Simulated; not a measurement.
# Sn4Nb4Ir4, r2SCAN: a self-consistent calculation at fixed positions

Program: an electronic-structure code (development build), plane waves with its own PAW datasets. The cell is disordered. It was generated, and needn't be a real material.

## Input

Lengths are in Å, energies in eV and positions fractional. Keys for the starting density, mixing and convergence are left out.

```yaml
crystal:
  lattice:
    - [6.209917, -2.044123, 0.893964]
    - [-0.690652, 6.02092, -0.439513]
    - [-0.885658, -0.621826, 6.640243]
  atoms:
    - { symbol: Sn, position: [0.24676, 0.577956, 0.377611] }
    - { symbol: Sn, position: [0.918715, 0.646153, 0.230864] }
    - { symbol: Sn, position: [0.359423, 0.442478, 0.785488] }
    - { symbol: Sn, position: [0.036024, 0.115656, 0.218085] }
    - { symbol: Nb, position: [0.170472, 0.849135, 0.911263] }
    - { symbol: Nb, position: [0.779455, 0.559315, 0.619512] }
    - { symbol: Nb, position: [0.890507, 0.272508, 0.875967] }
    - { symbol: Nb, position: [0.480523, 0.329434, 0.130731] }
    - { symbol: Ir, position: [0.646367, 0.084788, 0.345288] }
    - { symbol: Ir, position: [0.529033, 0.876624, 0.669362] }
    - { symbol: Ir, position: [0.087075, 0.032132, 0.580314] }
    - { symbol: Ir, position: [0.675769, 0.811143, 0.007429] }
kpoints:
  mp_grid: { grid: [3, 4, 3], shift: [0.5, 0.5, 0.5] }
magnetization:
  spin_polarized: false
scf:
  occupations: { method: fermi_dirac, width: 0.0328 }
  lower_state_search: "off"
hamiltonian:
  pseudopotentials: { kind: paw }
  xc: r2scan
basis:
  ecutwfc: 500
```

## Result

- Free energy: -90197.0525 eV per cell, -7516.4210 eV per atom (its zero depends on the PAW datasets)
- Energy extrapolated to zero smearing: -90197.0303 eV per cell
- Valence electrons: 176
- k-points at the start of the run: 18
- Spin: not polarised

Electrons near each atom are the smooth valence density's integral over a sphere (radii in Å: Sn 1.40, Nb 1.40, Ir 1.40). The spheres may overlap, only waves up to 11 Å⁻¹ are summed, and the values aren't ionic charges.

| Atom | Electrons |
|---|---|
| Sn 1 | 12.43 |
| Sn 2 | 12.70 |
| Sn 3 | 12.65 |
| Sn 4 | 12.83 |
| Nb 5 | 11.21 |
| Nb 6 | 11.18 |
| Nb 7 | 11.16 |
| Nb 8 | 11.31 |
| Ir 9 | 15.91 |
| Ir 10 | 16.06 |
| Ir 11 | 15.99 |
| Ir 12 | 16.12 |

Long-wave Fourier components of the smooth valence density, as the integral over the cell of the density times exp(-iG·r), in electrons:

| h k l | d, Å | Re | Im |
|---|---|---|---|
| 0 0 1 | 6.651 | 0.66 | -0.16 |
| 1 0 0 | 5.975 | 1.98 | 8.65 |
| 0 1 0 | 5.445 | 12.6 | 8.82 |
| 1 -1 0 | 5.290 | 10.1 | 11.8 |
| 0 1 -1 | 4.550 | 4.07 | 1.16 |
| 1 0 -1 | 4.506 | -9.13 | 15.9 |
| 1 -1 1 | 4.399 | 3.73 | 3.09 |
| 1 0 1 | 4.386 | 4.82 | -3.10 |
| 0 1 1 | 3.942 | -13.3 | 0.57 |
| 1 -1 -1 | 3.922 | 15.1 | -5.07 |
| 1 1 0 | 3.376 | 0.63 | 2.30 |
| 0 0 2 | 3.326 | -14.3 | -3.06 |
| 2 -1 0 | 3.266 | 9.03 | -30.5 |
| 1 1 -1 | 3.147 | -25.9 | -0.74 |

This state isn't known to be the ground state.
